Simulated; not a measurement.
# BaNiY2O5, PBE: a self-consistent calculation at fixed positions

Program: an electronic-structure code (development build), plane waves with its own PAW datasets. The cell matches entry 2002505 of the Crystallography Open Database, at 1.012 times its volume per atom.

## Input

Lengths are in Å, energies in eV and positions fractional. Keys for the starting density, mixing and convergence are left out.

```yaml
crystal:
  lattice:
    - [0.0, 5.786103, 0.0]
    - [3.775881, 0.0, 0.0]
    - [1.887941, 2.893052, -5.680738]
  atoms:
    - { symbol: Ba, position: [0.0, 0.0, 0.0] }
    - { symbol: Ni, position: [0.5, 0.5, 0.0] }
    - { symbol: "Y", position: [0.7025, 0.2025, 0.595] }
    - { symbol: "Y", position: [0.2975, 0.7975, 0.405] }
    - { symbol: O, position: [0.111, 0.3512, 0.2976] }
    - { symbol: O, position: [0.5914, 0.3512, 0.2976] }
    - { symbol: O, position: [0.889, 0.6488, 0.7024] }
    - { symbol: O, position: [0.4086, 0.6488, 0.7024] }
    - { symbol: O, position: [0.5, 0.0, 0.0] }
kpoints:
  mp_grid: { grid: [4, 5, 3], shift: [0.5, 0.0, 0.0] }
magnetization:
  spin_polarized: false
scf:
  occupations: { method: fermi_dirac }
  lower_state_search: "off"
hamiltonian:
  pseudopotentials: { kind: paw }
  xc: pbe
basis:
  ecutwfc: 420
```

## Result

- Free energy: -22335.2925 eV per cell, -2481.6992 eV per atom (its zero depends on the PAW datasets)
- Energy extrapolated to zero smearing: -22335.2099 eV per cell
- Valence electrons: 80
- k-points at the start of the run: 30
- Spin: not polarised

Electrons near each atom are the smooth valence density's integral over a sphere (radii in Å: Ba 1.40, Ni 1.38, Y 1.40, O 0.95). The spheres may overlap, only waves up to 11 Å⁻¹ are summed, and the values aren't ionic charges.

| Atom | Electrons |
|---|---|
| Ba 1 | 7.36 |
| Ni 2 | 18.05 |
| Y 3 | 9.02 |
| Y 4 | 9.02 |
| O 5 | 5.66 |
| O 6 | 5.66 |
| O 7 | 5.66 |
| O 8 | 5.66 |
| O 9 | 5.77 |

Long-wave Fourier components of the smooth valence density, as its integral over the cell times exp(-iG·r), in electrons:

| h k l | d, Å | Re | Im |
|---|---|---|---|
| 0 0 1 | 5.681 | 8.35 | 0.00 |
| 1 0 0 | 5.156 | -20.7 | 0.00 |
| 1 0 1 | 5.156 | -20.7 | 0.00 |
| 0 1 0 | 3.583 | -13.2 | 0.00 |
| 0 1 1 | 3.583 | -13.2 | 0.00 |
| 1 0 2 | 3.169 | -4.87 | 0.00 |
| 1 0 -1 | 3.169 | -4.87 | 0.00 |
| 1 -1 0 | 3.162 | 2.77 | 0.00 |
| 1 1 1 | 3.162 | 2.77 | 0.00 |
| 2 0 1 | 2.893 | 13.3 | 0.00 |
| 0 0 2 | 2.840 | 9.82 | 0.00 |
| 1 1 2 | 2.763 | 19.3 | 0.00 |
| 1 -1 1 | 2.763 | 19.3 | 0.00 |
| 1 -1 -1 | 2.763 | 19.3 | 0.00 |

This state isn't known to be the ground state.
